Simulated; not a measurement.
# F12Sb2Ba, r2SCAN: a self-consistent calculation at fixed positions

Program: an electronic-structure code (development build), plane waves with its own PAW datasets. The cell matches entry 1536716 of the Crystallography Open Database, at 0.979 times its volume per atom.

## Input

Lengths are in Å, energies in eV and positions fractional. Keys for the starting density, mixing and convergence are left out.

```yaml
crystal:
  lattice:
    - [4.85098575, 0.0, 0.0]
    - [-2.2482457, 4.50928172, 0.0]
    - [-1.52443096, -3.18919791, 7.80368198]
  atoms:
    - { symbol: F, position: [0.297, 0.864, 0.515] }
    - { symbol: Sb, position: [0.898, 0.617, 0.395] }
    - { symbol: Sb, position: [0.578, 0.264, 0.896] }
    - { symbol: F, position: [0.18, 0.017, 0.771] }
    - { symbol: F, position: [0.797, 0.852, 0.515] }
    - { symbol: F, position: [0.477, 0.5, 0.021] }
    - { symbol: F, position: [0.633, 0.482, 0.771] }
    - { symbol: F, position: [0.679, 0.029, 0.771] }
    - { symbol: F, position: [0.999, 0.382, 0.27] }
    - { symbol: F, position: [0.501, 0.37, 0.27] }
    - { symbol: F, position: [0.522, 0.047, 0.021] }
    - { symbol: F, position: [0.953, 0.835, 0.27] }
    - { symbol: F, position: [0.975, 0.511, 0.021] }
    - { symbol: Ba, position: [0.0, 0.0, 0.0] }
    - { symbol: F, position: [0.843, 0.4, 0.515] }
kpoints:
  mp_grid: { grid: [5, 4, 3], shift: [0.5, 0.5, 0.5] }
magnetization:
  spin_polarized: false
scf:
  occupations: { method: fermi_dirac }
  lower_state_search: "off"
hamiltonian:
  pseudopotentials: { kind: paw }
  xc: r2scan
basis:
  ecutwfc: 500
```

## Result

- Free energy: -28670.8529 eV per cell, -1911.3902 eV per atom (its zero depends on the PAW datasets)
- Energy extrapolated to zero smearing: -28670.8529 eV per cell
- Valence electrons: 124
- k-points at the start of the run: 30
- Spin: not polarised

Electrons near each atom are the smooth valence density's integral over a sphere (radii in Å: F 0.96, Sb 1.40, Ba 1.40). The spheres may overlap, only waves up to 11 Å⁻¹ are summed, and the values aren't ionic charges.

| Atom | Electrons |
|---|---|
| F 1 | 6.98 |
| Sb 2 | 18.34 |
| Sb 3 | 18.15 |
| F 4 | 7.01 |
| F 5 | 7.00 |
| F 6 | 7.00 |
| F 7 | 6.98 |
| F 8 | 7.00 |
| F 9 | 7.00 |
| F 10 | 7.00 |
| F 11 | 7.03 |
| F 12 | 6.99 |
| F 13 | 7.01 |
| Ba 14 | 7.70 |
| F 15 | 7.00 |

Long-wave Fourier components of the smooth valence density, as the integral over the cell of the density times exp(-iG·r), in electrons:

| h k l | d, Å | Re | Im |
|---|---|---|---|
| 0 0 1 | 7.804 | 7.90 | -0.97 |
| 0 1 -1 | 4.446 | -5.77 | -39.4 |
| 1 0 -1 | 4.258 | -17.4 | 15.1 |
| 1 -1 0 | 4.199 | -4.98 | -34.4 |
| 0 1 0 | 4.174 | -6.58 | -4.73 |
| 1 0 0 | 4.088 | 3.63 | 23.9 |
| 0 0 2 | 3.902 | 10.8 | 21.1 |
| 1 -1 1 | 3.753 | 3.26 | -0.54 |
| 1 -1 -1 | 3.645 | 2.48 | 3.30 |
| 0 1 -2 | 3.613 | -6.31 | 15.5 |
| 1 0 -2 | 3.464 | 10.4 | 1.89 |
| 0 1 1 | 3.210 | 9.50 | -3.43 |
| 1 0 1 | 3.205 | -20.2 | -22.0 |
| 1 -1 2 | 2.910 | 3.04 | -0.16 |

This state isn't known to be the ground state.
